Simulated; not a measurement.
# B2Ba, PBE0: a self-consistent calculation at fixed positions

Program: an electronic-structure code (development build), plane waves with its own PAW datasets. The cell is a known structure type with other elements put in, then strained and with its atoms displaced. It was generated, and needn't be a real material.

## Input

Lengths are in Å, energies in eV and positions fractional. Keys for the starting density, mixing and convergence are left out.

```yaml
crystal:
  lattice:
    - [2.055533, 3.470287, -0.029076]
    - [-2.007691, 3.442666, -0.019972]
    - [-0.010017, -0.031156, 4.46987]
  atoms:
    - { symbol: B, position: [0.302873, 0.313924, 0.491263] }
    - { symbol: B, position: [0.655349, 0.70957, 0.504872] }
    - { symbol: Ba, position: [0.030485, 0.045135, 0.976601] }
kpoints:
  mp_grid: { grid: [3, 3, 3], shift: [0, 0, 0] }
magnetization:
  spin_polarized: false
scf:
  occupations: { method: fermi_dirac }
hamiltonian:
  pseudopotentials: { kind: paw }
  xc: pbe0
basis:
  ecutwfc: 420
```

## Result

The hybrid ran on the mesh above. Its free energy and density were then corrected to a 5×5×4 mesh, by adding the change that a PBE run showed between the two meshes.

- Free energy: -6262.1501 eV per cell, -2087.3834 eV per atom (its zero depends on the PAW datasets)
- Valence electrons: 16
- k-points at the start of the run: 14
- Spin: not polarised

Electrons near each atom are the smooth valence density's integral over a sphere (radii in Å: B 1.15, Ba 1.40). The spheres may overlap, only waves up to 11 Å⁻¹ are summed, and the values aren't ionic charges.

| Atom | Electrons |
|---|---|
| B 1 | 2.27 |
| B 2 | 2.25 |
| Ba 3 | 7.41 |

Long-wave Fourier components of the smooth valence density, as its integral over the cell times exp(-iG·r), in electrons:

| h k l | d, Å | Re | Im |
|---|---|---|---|
| 0 0 1 | 4.470 | 1.52 | 0.82 |
| 1 0 0 | 3.524 | 2.87 | -1.03 |
| 0 1 0 | 3.482 | 3.20 | -1.15 |
| 1 1 0 | 3.456 | 1.56 | -2.13 |
| 1 0 -1 | 2.782 | 3.87 | -0.81 |
| 1 1 -1 | 2.753 | 3.78 | -1.58 |
| 1 0 1 | 2.753 | 3.75 | 0.01 |
| 0 1 -1 | 2.751 | 3.45 | -1.24 |
| 0 1 1 | 2.742 | 3.46 | -0.43 |
| 1 1 1 | 2.716 | 4.17 | -0.79 |
| 0 0 2 | 2.235 | 2.53 | 0.45 |
| 1 -1 0 | 2.031 | 1.62 | 0.22 |
| 2 1 0 | 2.016 | 1.47 | -0.46 |
| 1 2 0 | 1.992 | 1.21 | -0.63 |

This state isn't known to be the ground state.
